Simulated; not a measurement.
# I6C2H2, PBE: a self-consistent calculation at fixed positions

Program: an electronic-structure code (development build), plane waves with its own PAW datasets. The cell is strained, with displaced atoms. It was generated, and needn't be a real material.

## Input

Lengths are in Å, energies in eV and positions fractional. Keys for the starting density, mixing and convergence are left out.

```yaml
crystal:
  lattice:
    - [3.329116, 5.887599, -0.000758]
    - [-3.46139, 5.963967, 0.027945]
    - [-0.031645, 0.017305, 7.613652]
  atoms:
    - { symbol: I, position: [0.359413, 0.68061, 0.999898] }
    - { symbol: I, position: [0.30048, 0.046556, 0.513453] }
    - { symbol: I, position: [0.949663, 0.354289, 0.000101] }
    - { symbol: I, position: [0.624433, 0.328987, 0.504009] }
    - { symbol: I, position: [0.673774, 0.971286, 0.990058] }
    - { symbol: I, position: [0.036119, 0.654447, 0.500631] }
    - { symbol: C, position: [0.652271, 0.673453, 0.095358] }
    - { symbol: C, position: [0.332379, 0.33247, 0.59119] }
    - { symbol: H, position: [0.649179, 0.658702, 0.237415] }
    - { symbol: H, position: [0.33737, 0.320092, 0.732624] }
kpoints:
  mp_grid: { grid: [3, 3, 3], shift: [0.0, 0.0, 0.5] }
magnetization:
  spin_polarized: false
scf:
  occupations: { method: fermi_dirac, width: 0.0789 }
  lower_state_search: "off"
hamiltonian:
  pseudopotentials: { kind: paw }
  xc: pbe
basis:
  ecutwfc: 420
```

## Result

- Free energy: -45607.6154 eV per cell, -4560.7615 eV per atom (its zero depends on the PAW datasets)
- Energy extrapolated to zero smearing: -45607.6154 eV per cell
- Valence electrons: 112
- k-points at the start of the run: 14
- Spin: not polarised

Electrons near each atom are the smooth valence density's integral over a sphere (radii in Å: I 1.40, C 1.06, H 0.66). The spheres may overlap, only waves up to 11 Å⁻¹ are summed, and the values aren't ionic charges.

| Atom | Electrons |
|---|---|
| I 1 | 15.15 |
| I 2 | 15.09 |
| I 3 | 15.07 |
| I 4 | 15.16 |
| I 5 | 15.04 |
| I 6 | 15.07 |
| C 7 | 3.86 |
| C 8 | 3.94 |
| H 9 | 0.87 |
| H 10 | 0.88 |

Long-wave Fourier components of the smooth valence density, as its integral over the cell times exp(-iG·r), in electrons:

| h k l | d, Å | Re | Im |
|---|---|---|---|
| 0 0 1 | 7.613 | -0.03 | 2.63 |
| 0 1 0 | 5.948 | -5.98 | -0.72 |
| 1 1 0 | 5.925 | -3.44 | -0.21 |
| 1 0 0 | 5.835 | -7.32 | -0.88 |
| 0 1 1 | 4.709 | 5.27 | 14.9 |
| 1 1 1 | 4.686 | -3.91 | -16.5 |
| 0 1 -1 | 4.666 | -4.06 | 11.3 |
| 1 1 -1 | 4.666 | 4.37 | -14.3 |
| 1 0 -1 | 4.642 | -5.64 | 17.0 |
| 1 0 1 | 4.620 | 2.67 | 15.6 |
| 0 0 2 | 3.807 | 72.0 | -6.87 |
| 1 2 0 | 3.448 | -27.6 | 0.97 |
| 1 -1 0 | 3.394 | -22.5 | -2.09 |
| 2 1 0 | 3.381 | -25.6 | -2.05 |

This state isn't known to be the ground state.
